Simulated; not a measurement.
# TlBr, a composed functional: a self-consistent calculation at fixed positions

Program: an electronic-structure code (development build), plane waves with its own PAW datasets. The cell is a known structure type with other elements put in, at an estimated volume. It was generated, and needn't be a real material.

## Input

Lengths are in Å, energies in eV and positions fractional. Keys for the starting density, mixing and convergence are left out.

```yaml
crystal:
  lattice:
    - [4.028671, 0.0, 0.0]
    - [0.0, 4.028671, 0.0]
    - [0.0, 0.0, 4.028671]
  atoms:
    - { symbol: Tl, position: [0.0, 0.0, 0.0] }
    - { symbol: Br, position: [0.5, 0.5, 0.5] }
kpoints:
  mp_grid: { grid: [5, 5, 5], shift: [0.5, 0.5, 0.5] }
magnetization:
  spin_polarized: false
scf:
  occupations: { method: fermi_dirac }
  lower_state_search: "off"
hamiltonian:
  pseudopotentials: { kind: paw }
  xc: { exchange: r2scan, correlation: pbe }
basis:
  ecutwfc: 500
```

## Result

- Free energy: -14251.0980 eV per cell, -7125.5490 eV per atom (its zero depends on the PAW datasets)
- Energy extrapolated to zero smearing: -14251.0980 eV per cell
- Valence electrons: 20
- k-points at the start of the run: 10
- Spin: not polarised

Electrons near each atom are the smooth valence density's integral over a sphere (radii in Å: Tl 1.40, Br 1.40). The spheres may overlap, only waves up to 11 Å⁻¹ are summed, and the values aren't ionic charges.

| Atom | Electrons |
|---|---|
| Tl 1 | 11.10 |
| Br 2 | 6.08 |

Long-wave Fourier components of the smooth valence density, as its integral over the cell times exp(-iG·r), in electrons:

| h k l | d, Å | Re | Im |
|---|---|---|---|
| 0 0 1 | 4.029 | 4.45 | 0.00 |
| 0 1 0 | 4.029 | 4.45 | 0.00 |
| 1 0 0 | 4.029 | 4.45 | 0.00 |
| 0 1 1 | 2.849 | 9.16 | 0.00 |
| 0 1 -1 | 2.849 | 9.16 | 0.00 |
| 1 0 1 | 2.849 | 9.16 | 0.00 |
| 1 0 -1 | 2.849 | 9.16 | 0.00 |
| 1 1 0 | 2.849 | 9.16 | 0.00 |
| 1 -1 0 | 2.849 | 9.16 | 0.00 |
| 1 1 1 | 2.326 | 3.63 | 0.00 |
| 1 1 -1 | 2.326 | 3.63 | 0.00 |
| 1 -1 1 | 2.326 | 3.63 | 0.00 |
| 1 -1 -1 | 2.326 | 3.63 | 0.00 |
| 0 0 2 | 2.014 | 4.68 | 0.00 |

This state isn't known to be the ground state.
